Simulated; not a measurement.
# Fe10Si6, a composed functional: a self-consistent calculation at fixed positions

Program: an electronic-structure code (development build), plane waves with its own PAW datasets. The cell matches entry 9016187 of the Crystallography Open Database, at 0.973 times its volume per atom.

## Input

Lengths are in Å, energies in eV and positions fractional. Keys for the starting density, mixing and convergence are left out.

```yaml
crystal:
  lattice:
    - [3.321548, 5.753085, 0.0]
    - [-3.321548, 5.753085, 0.0]
    - [0.0, 0.0, 4.634142]
  atoms:
    - { symbol: Fe, position: [0.33333, 0.33334, 0.0] }
    - { symbol: Fe, position: [0.66666, 0.66667, 0.5] }
    - { symbol: Fe, position: [0.66667, 0.66666, 0.0] }
    - { symbol: Fe, position: [0.33334, 0.33333, 0.5] }
    - { symbol: Fe, position: [0.2294, 0.7706, 0.25] }
    - { symbol: Fe, position: [0.2294, 0.0, 0.75] }
    - { symbol: Fe, position: [0.0, 0.2294, 0.25] }
    - { symbol: Fe, position: [0.7706, 0.2294, 0.75] }
    - { symbol: Fe, position: [0.7706, 0.0, 0.25] }
    - { symbol: Fe, position: [0.0, 0.7706, 0.75] }
    - { symbol: Si, position: [0.604, 0.396, 0.25] }
    - { symbol: Si, position: [0.604, 0.0, 0.75] }
    - { symbol: Si, position: [0.0, 0.604, 0.25] }
    - { symbol: Si, position: [0.396, 0.604, 0.75] }
    - { symbol: Si, position: [0.396, 0.0, 0.25] }
    - { symbol: Si, position: [0.0, 0.396, 0.75] }
kpoints:
  mp_grid: { grid: [3, 3, 4], shift: [0.0, 0.0, 0.0] }
magnetization:
  spin_polarized: false
scf:
  occupations: { method: tetrahedron }
  lower_state_search: "off"
hamiltonian:
  pseudopotentials: { kind: paw }
  xc: { exchange: r2scan, correlation: pbe }
basis:
  ecutwfc: 500
```

## Result

- Free energy: -48685.7832 eV per cell, -3042.8614 eV per atom (its zero depends on the PAW datasets)
- Valence electrons: 184
- k-points at the start of the run: 9
- Spin: not polarised

Electrons near each atom are the smooth valence density's integral over a sphere (radii in Å: Fe 1.40, Si 1.40). The spheres may overlap, only waves up to 11 Å⁻¹ are summed, and the values aren't ionic charges.

| Atom | Electrons |
|---|---|
| Fe 1 | 16.64 |
| Fe 2 | 16.64 |
| Fe 3 | 16.64 |
| Fe 4 | 16.64 |
| Fe 5 | 16.06 |
| Fe 6 | 16.06 |
| Fe 7 | 16.06 |
| Fe 8 | 16.06 |
| Fe 9 | 16.06 |
| Fe 10 | 16.06 |
| Si 11 | 4.19 |
| Si 12 | 4.19 |
| Si 13 | 4.19 |
| Si 14 | 4.19 |
| Si 15 | 4.19 |
| Si 16 | 4.19 |

Long-wave Fourier components of the smooth valence density, as its integral over the cell times exp(-iG·r), in electrons:

| h k l | d, Å | Re | Im |
|---|---|---|---|
| 0 1 0 | 5.753 | 4.18 | 0.00 |
| 1 1 0 | 5.753 | 4.18 | 0.00 |
| 1 0 0 | 5.753 | 4.18 | 0.00 |
| 1 2 0 | 3.321 | 27.8 | 0.00 |
| 1 -1 0 | 3.321 | 27.8 | 0.00 |
| 2 1 0 | 3.321 | 27.8 | 0.00 |
| 0 2 0 | 2.877 | -40.5 | 0.00 |
| 2 2 0 | 2.877 | -40.5 | 0.00 |
| 2 0 0 | 2.877 | -40.5 | 0.00 |
| 1 2 1 | 2.700 | 33.7 | 0.00 |
| 1 2 -1 | 2.700 | -33.7 | 0.00 |
| 1 -1 1 | 2.700 | 33.7 | 0.00 |
| 1 -1 -1 | 2.700 | -33.7 | 0.00 |
| 2 1 1 | 2.700 | -33.7 | 0.00 |

This state isn't known to be the ground state.
